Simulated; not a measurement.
# Re2Hf2O8, PBE: a self-consistent calculation at fixed positions

Program: an electronic-structure code (development build), plane waves with its own PAW datasets. The cell is a known structure type with other elements put in, then strained and with its atoms displaced. It was generated, and needn't be a real material.

## Input

Lengths are in Å, energies in eV and positions fractional. Keys for the starting density, mixing and convergence are left out.

```yaml
crystal:
  lattice:
    - [4.965153, 0.043474, 0.00249]
    - [0.050984, 5.908128, 0.139585]
    - [-0.250486, 0.123554, 5.407428]
  atoms:
    - { symbol: Re, position: [0.028482, 0.201524, 0.271716] }
    - { symbol: Re, position: [0.002327, 0.825356, 0.757677] }
    - { symbol: Hf, position: [0.492669, 0.634929, 0.25036] }
    - { symbol: Hf, position: [0.483093, 0.335703, 0.760221] }
    - { symbol: O, position: [0.149512, 0.166448, 0.941304] }
    - { symbol: O, position: [0.803069, 0.116951, 0.568938] }
    - { symbol: O, position: [0.818607, 0.907939, 0.067532] }
    - { symbol: O, position: [0.194195, 0.84284, 0.433766] }
    - { symbol: O, position: [0.25546, 0.375809, 0.416723] }
    - { symbol: O, position: [0.702986, 0.327681, 0.080857] }
    - { symbol: O, position: [0.715803, 0.639703, 0.585143] }
    - { symbol: O, position: [0.316035, 0.598157, 0.874012] }
kpoints:
  mp_grid: { grid: [4, 3, 4], shift: [0.5, 0.5, 0.0] }
magnetization:
  spin_polarized: false
scf:
  occupations: { method: fermi_dirac }
  lower_state_search: "off"
hamiltonian:
  pseudopotentials: { kind: paw }
  xc: pbe
basis:
  ecutwfc: 420
```

## Result

- Free energy: -57719.4855 eV per cell, -4809.9571 eV per atom (its zero depends on the PAW datasets)
- Energy extrapolated to zero smearing: -57719.3113 eV per cell
- Valence electrons: 130
- k-points at the start of the run: 24
- Spin: not polarised

Electrons near each atom are the smooth valence density's integral over a sphere (radii in Å: Re 1.40, Hf 1.40, O 0.95). The spheres may overlap, only waves up to 11 Å⁻¹ are summed, and the values aren't ionic charges.

| Atom | Electrons |
|---|---|
| Re 1 | 14.33 |
| Re 2 | 13.61 |
| Hf 3 | 23.93 |
| Hf 4 | 24.39 |
| O 5 | 5.69 |
| O 6 | 5.64 |
| O 7 | 5.60 |
| O 8 | 5.63 |
| O 9 | 5.96 |
| O 10 | 5.75 |
| O 11 | 5.69 |
| O 12 | 5.82 |

Long-wave Fourier components of the smooth valence density, as its integral over the cell times exp(-iG·r), in electrons:

| h k l | d, Å | Re | Im |
|---|---|---|---|
| 0 1 0 | 5.903 | -17.4 | -5.42 |
| 0 0 1 | 5.403 | -0.34 | 1.24 |
| 1 0 0 | 4.959 | -16.3 | -4.71 |
| 0 1 1 | 4.082 | 11.6 | -1.48 |
| 0 1 -1 | 3.896 | -11.0 | -6.45 |
| 1 1 0 | 3.834 | 37.3 | 5.64 |
| 1 -1 0 | 3.761 | 40.7 | 5.73 |
| 1 0 -1 | 3.741 | -1.71 | 2.10 |
| 1 0 1 | 3.572 | -2.33 | 0.79 |
| 1 -1 -1 | 3.186 | -36.2 | -1.93 |
| 1 1 -1 | 3.135 | 43.3 | 4.68 |
| 1 1 1 | 3.119 | -38.8 | 1.13 |
| 1 -1 1 | 2.997 | 39.3 | 0.45 |
| 0 2 0 | 2.951 | -24.9 | -0.47 |

This state isn't known to be the ground state.
